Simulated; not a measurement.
# Pd2Mn6N2, r2SCAN: a self-consistent calculation at fixed positions

Program: an electronic-structure code (development build), plane waves with its own PAW datasets. The cell is a slab in vacuum. It was generated, and needn't be a real material.

## Input

Lengths are in Å, energies in eV and positions fractional. Keys for the starting density, mixing and convergence are left out.

```yaml
crystal:
  lattice:
    - [3.958978, 0.0, 0.0]
    - [0.009468, 3.88674, 0.0]
    - [0.0, 0.0, 18.716853]
  atoms:
    - { symbol: Pd, position: [0.983028, 0.026726, 0.049038] }
    - { symbol: Pd, position: [0.986927, 0.048506, 0.253706] }
    - { symbol: Mn, position: [0.98754, 0.472386, 0.154861] }
    - { symbol: Mn, position: [0.990342, 0.579672, 0.35641] }
    - { symbol: Mn, position: [0.523359, 0.993041, 0.156028] }
    - { symbol: Mn, position: [0.442195, 0.040663, 0.362387] }
    - { symbol: Mn, position: [0.48955, 0.538413, 0.044824] }
    - { symbol: Mn, position: [0.575708, 0.557889, 0.256778] }
    - { symbol: "N", position: [0.545447, 0.5351, 0.164487] }
    - { symbol: "N", position: [0.449915, 0.528632, 0.355062] }
kpoints:
  mp_grid: { grid: [5, 5, 1], shift: [0.0, 0.0, 0.0] }
magnetization:
  spin_polarized: false
scf:
  occupations: { method: fermi_dirac }
  lower_state_search: "off"
hamiltonian:
  pseudopotentials: { kind: paw }
  xc: r2scan
basis:
  ecutwfc: 500
```

## Result

- Free energy: -38155.2946 eV per cell, -3815.5295 eV per atom (its zero depends on the PAW datasets)
- Energy extrapolated to zero smearing: -38154.9483 eV per cell
- Valence electrons: 136
- k-points at the start of the run: 13
- Spin: not polarised

Electrons near each atom are the smooth valence density's integral over a sphere (radii in Å: Pd 1.40, Mn 1.40, N 1.02). The spheres may overlap, only waves up to 11 Å⁻¹ are summed, and the values aren't ionic charges.

| Atom | Electrons |
|---|---|
| Pd 1 | 17.20 |
| Pd 2 | 17.49 |
| Mn 3 | 15.09 |
| Mn 4 | 14.82 |
| Mn 5 | 15.08 |
| Mn 6 | 14.72 |
| Mn 7 | 14.07 |
| Mn 8 | 15.56 |
| N 9 | 5.33 |
| N 10 | 5.09 |

Long-wave Fourier components of the smooth valence density, as its integral over the cell times exp(-iG·r), in electrons:

| h k l | d, Å | Re | Im |
|---|---|---|---|
| 0 0 1 | 18.717 | 27.4 | -97.7 |
| 0 0 2 | 9.358 | -25.1 | -13.6 |
| 0 0 3 | 6.239 | 18.6 | -14.0 |
| 0 0 4 | 4.679 | -9.98 | -19.8 |
| 1 0 0 | 3.959 | -1.37 | 6.43 |
| 0 1 0 | 3.887 | -2.14 | 3.35 |
| 1 0 1 | 3.873 | 8.62 | 6.72 |
| 1 0 -1 | 3.873 | -4.14 | 4.33 |
| 0 1 1 | 3.806 | 3.96 | 0.55 |
| 0 1 -1 | 3.806 | -0.86 | -4.55 |
| 0 0 5 | 3.743 | 11.1 | 2.61 |
| 1 0 2 | 3.646 | 7.75 | -8.19 |
| 1 0 -2 | 3.646 | -7.90 | -4.96 |
| 0 1 2 | 3.590 | -1.35 | -1.65 |

This state isn't known to be the ground state.
